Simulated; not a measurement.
# Ga2CdH4, a composed functional: a self-consistent calculation at fixed positions

Program: an electronic-structure code (development build), plane waves with its own PAW datasets. The cell is a known structure type with other elements put in, then strained and with its atoms displaced. It was generated, and needn't be a real material.

## Input

Lengths are in Å, energies in eV and positions fractional. Keys for the starting density, mixing and convergence are left out.

```yaml
crystal:
  lattice:
    - [0.005509, 4.689961, 0.009051]
    - [4.691642, 0.005509, -0.020444]
    - [2.367043, 2.33956, -4.218011]
  atoms:
    - { symbol: Ga, position: [0.5023, 0.497523, 0.995006] }
    - { symbol: Ga, position: [0.758107, 0.250583, 0.494787] }
    - { symbol: Cd, position: [0.00433, 0.006396, 0.002319] }
    - { symbol: H, position: [0.406652, 0.417146, 0.711417] }
    - { symbol: H, position: [0.592375, 0.126803, 0.273592] }
    - { symbol: H, position: [0.87626, 0.868137, 0.720214] }
    - { symbol: H, position: [0.114053, 0.597024, 0.282663] }
kpoints:
  mp_grid: { grid: [5, 5, 4], shift: [0.5, 0.0, 0.5] }
magnetization:
  spin_polarized: false
scf:
  occupations: { method: fermi_dirac }
  lower_state_search: "off"
hamiltonian:
  pseudopotentials: { kind: paw }
  xc: { exchange: { rpw86: 0.24, rpbe: 0.76 }, correlation: pbe }
basis:
  ecutwfc: 420
```

## Result

- Free energy: -15921.5281 eV per cell, -2274.5040 eV per atom (its zero depends on the PAW datasets)
- Energy extrapolated to zero smearing: -15921.4998 eV per cell
- Valence electrons: 50
- k-points at the start of the run: 50
- Spin: not polarised

Electrons near each atom are the smooth valence density's integral over a sphere (radii in Å: Ga 1.40, Cd 1.40, H 0.66). The spheres may overlap, only waves up to 11 Å⁻¹ are summed, and the values aren't ionic charges.

| Atom | Electrons |
|---|---|
| Ga 1 | 11.90 |
| Ga 2 | 11.96 |
| Cd 3 | 18.72 |
| H 4 | 0.61 |
| H 5 | 0.61 |
| H 6 | 0.61 |
| H 7 | 0.61 |

Long-wave Fourier components of the smooth valence density, as its integral over the cell times exp(-iG·r), in electrons:

| h k l | d, Å | Re | Im |
|---|---|---|---|
| 0 0 1 | 4.212 | 15.4 | -0.26 |
| 0 1 1 | 4.114 | 4.94 | 8.98 |
| 1 0 0 | 4.104 | 5.81 | 10.1 |
| 1 0 1 | 4.091 | 5.06 | -11.2 |
| 0 1 0 | 4.084 | 5.14 | -11.1 |
| 1 1 1 | 3.321 | 14.3 | -0.59 |
| 1 -1 0 | 3.313 | 14.4 | 0.29 |
| 1 -1 -1 | 2.615 | 28.9 | -3.22 |
| 1 1 2 | 2.612 | 28.9 | -2.93 |
| 1 1 0 | 2.603 | 28.8 | 1.10 |
| 1 -1 1 | 2.593 | 28.6 | 2.25 |
| 0 1 2 | 2.419 | 4.01 | -9.41 |
| 1 0 -1 | 2.413 | 2.88 | -7.66 |
| 1 0 2 | 2.405 | 3.39 | 6.98 |

This state isn't known to be the ground state.
